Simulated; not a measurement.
# PtCoF6, r2SCAN: a self-consistent calculation at fixed positions

Program: an electronic-structure code (development build), plane waves with its own PAW datasets. The cell is strained, with displaced atoms. It was generated, and needn't be a real material.

## Input

Lengths are in Å, energies in eV and positions fractional. Keys for the starting density, mixing and convergence are left out.

```yaml
crystal:
  lattice:
    - [4.902697, 0.229789, 0.057395]
    - [-2.252346, 4.130886, -0.104246]
    - [-0.079827, -2.910832, 4.91847]
  atoms:
    - { symbol: Pt, position: [0.008123, 0.012163, 0.997476] }
    - { symbol: Co, position: [0.496997, 0.011721, 0.490291] }
    - { symbol: F, position: [0.240808, 0.873551, 0.709838] }
    - { symbol: F, position: [0.898441, 0.204333, 0.801418] }
    - { symbol: F, position: [0.59095, 0.497401, 0.747282] }
    - { symbol: F, position: [0.785232, 0.096107, 0.242932] }
    - { symbol: F, position: [0.157579, 0.940508, 0.250736] }
    - { symbol: F, position: [0.395607, 0.449555, 0.21715] }
kpoints:
  mp_grid: { grid: [4, 5, 4], shift: [0.0, 0.0, 0.0] }
magnetization:
  spin_polarized: true
scf:
  occupations: { method: cold, width: 0.0849 }
hamiltonian:
  pseudopotentials: { kind: paw }
  xc: r2scan
basis:
  ecutwfc: 500
```

## Result

- Free energy: -22522.6556 eV per cell, -2815.3319 eV per atom (its zero depends on the PAW datasets)
- Energy extrapolated to zero smearing: -22522.6556 eV per cell
- Valence electrons: 77
- k-points at the start of the run: 42
- Spin: collinear
- Total spin moment of the cell: about 3.0 μB

Electrons near each atom are the smooth valence density's integral over a sphere (radii in Å: Pt 1.40, Co 1.39, F 0.96). The spheres may overlap, only waves up to 11 Å⁻¹ are summed, and the values aren't ionic charges. The spin moments are the program's own, from other spheres that don't overlap.

| Atom | Electrons | Spin moment, μB |
|---|---|---|
| Pt 1 | 17.83 | 0.03 |
| Co 2 | 16.54 | 2.52 |
| F 3 | 6.74 | 0.04 |
| F 4 | 6.76 | 0.03 |
| F 5 | 6.73 | 0.05 |
| F 6 | 6.84 | 0.01 |
| F 7 | 6.86 | 0.03 |
| F 8 | 6.77 | 0.03 |

Long-wave Fourier components of the smooth valence density, as the integral over the cell of the density times exp(-iG·r), in electrons:

| h k l | d, Å | Re | Im |
|---|---|---|---|
| 0 0 1 | 4.865 | 1.54 | -0.95 |
| 1 0 0 | 4.230 | -0.76 | -3.03 |
| 0 1 -1 | 4.102 | -0.52 | 2.54 |
| 1 -1 0 | 3.881 | 2.61 | -1.43 |
| 1 0 -1 | 3.771 | 30.1 | 0.84 |
| 1 -1 1 | 3.612 | 30.4 | 0.82 |
| 0 1 0 | 3.604 | 29.9 | -6.50 |
| 1 0 1 | 2.818 | 19.3 | 2.38 |
| 0 1 -2 | 2.813 | 13.9 | -1.00 |
| 1 -1 -1 | 2.666 | 18.8 | 8.13 |
| 1 1 -1 | 2.548 | 8.18 | -2.87 |
| 2 -1 0 | 2.443 | -0.74 | 2.87 |
| 0 0 2 | 2.432 | -7.11 | -0.31 |
| 1 0 -2 | 2.430 | 2.69 | -1.99 |

This state isn't known to be the ground state.
